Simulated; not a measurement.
# SrTiO3, PBE0: a self-consistent calculation at fixed positions

Program: an electronic-structure code (development build), plane waves with its own PAW datasets. The cell matches entry 1512124 of the Crystallography Open Database, at 0.991 times its volume per atom.

## Input

Lengths are in Å, energies in eV and positions fractional. Keys for the starting density, mixing and convergence are left out.

```yaml
crystal:
  lattice:
    - [3.887721, 0.0, 0.0]
    - [0.0, 3.887721, 0.0]
    - [0.0, 0.0, 3.887721]
  atoms:
    - { symbol: Sr, position: [0.5, 0.5, 0.5] }
    - { symbol: Ti, position: [0.0, 0.0, 0.0], spin: 1.0 }
    - { symbol: O, position: [0.5, 0.0, 0.0] }
    - { symbol: O, position: [0.0, 0.5, 0.0] }
    - { symbol: O, position: [0.0, 0.0, 0.5] }
kpoints:
  mp_grid: { grid: [3, 3, 3], shift: [0, 0, 0] }
magnetization:
  spin_polarized: true
scf:
  occupations: { method: fermi_dirac }
hamiltonian:
  pseudopotentials: { kind: paw }
  xc: pbe0
basis:
  ecutwfc: 420
```

## Result

The hybrid ran on the mesh above. Its free energy and density were then corrected to a 5×5×5 mesh, by adding the change that a PBE run showed between the two meshes.

- Free energy: -7756.5423 eV per cell, -1551.3085 eV per atom (its zero depends on the PAW datasets)
- Valence electrons: 40
- k-points at the start of the run: 4
- Spin: collinear, with every site's spin moment under 0.01 μB

Electrons near each atom are the smooth valence density's integral over a sphere (radii in Å: Sr 1.40, Ti 1.40, O 0.95). The spheres may overlap, only waves up to 11 Å⁻¹ are summed, and the values aren't ionic charges.

| Atom | Electrons |
|---|---|
| Sr 1 | 8.04 |
| Ti 2 | 12.06 |
| O 3 | 5.79 |
| O 4 | 5.79 |
| O 5 | 5.79 |

Long-wave Fourier components of the smooth valence density, as its integral over the cell times exp(-iG·r), in electrons:

| h k l | d, Å | Re | Im |
|---|---|---|---|
| 0 0 1 | 3.888 | 7.57 | 0.00 |
| 0 1 0 | 3.888 | 7.57 | 0.00 |
| 1 0 0 | 3.888 | 7.57 | 0.00 |
| 0 1 1 | 2.749 | 6.44 | 0.00 |
| 0 1 -1 | 2.749 | 6.44 | 0.00 |
| 1 0 1 | 2.749 | 6.44 | 0.00 |
| 1 0 -1 | 2.749 | 6.44 | 0.00 |
| 1 1 0 | 2.749 | 6.44 | 0.00 |
| 1 -1 0 | 2.749 | 6.44 | 0.00 |
| 1 1 1 | 2.245 | -8.19 | 0.00 |
| 1 1 -1 | 2.245 | -8.19 | 0.00 |
| 1 -1 1 | 2.245 | -8.19 | 0.00 |
| 1 -1 -1 | 2.245 | -8.19 | 0.00 |
| 0 0 2 | 1.944 | 15.5 | 0.00 |

This state isn't known to be the ground state. A hybrid can settle in a wrong state on a partly filled d or f shell, so these values are doubtful.
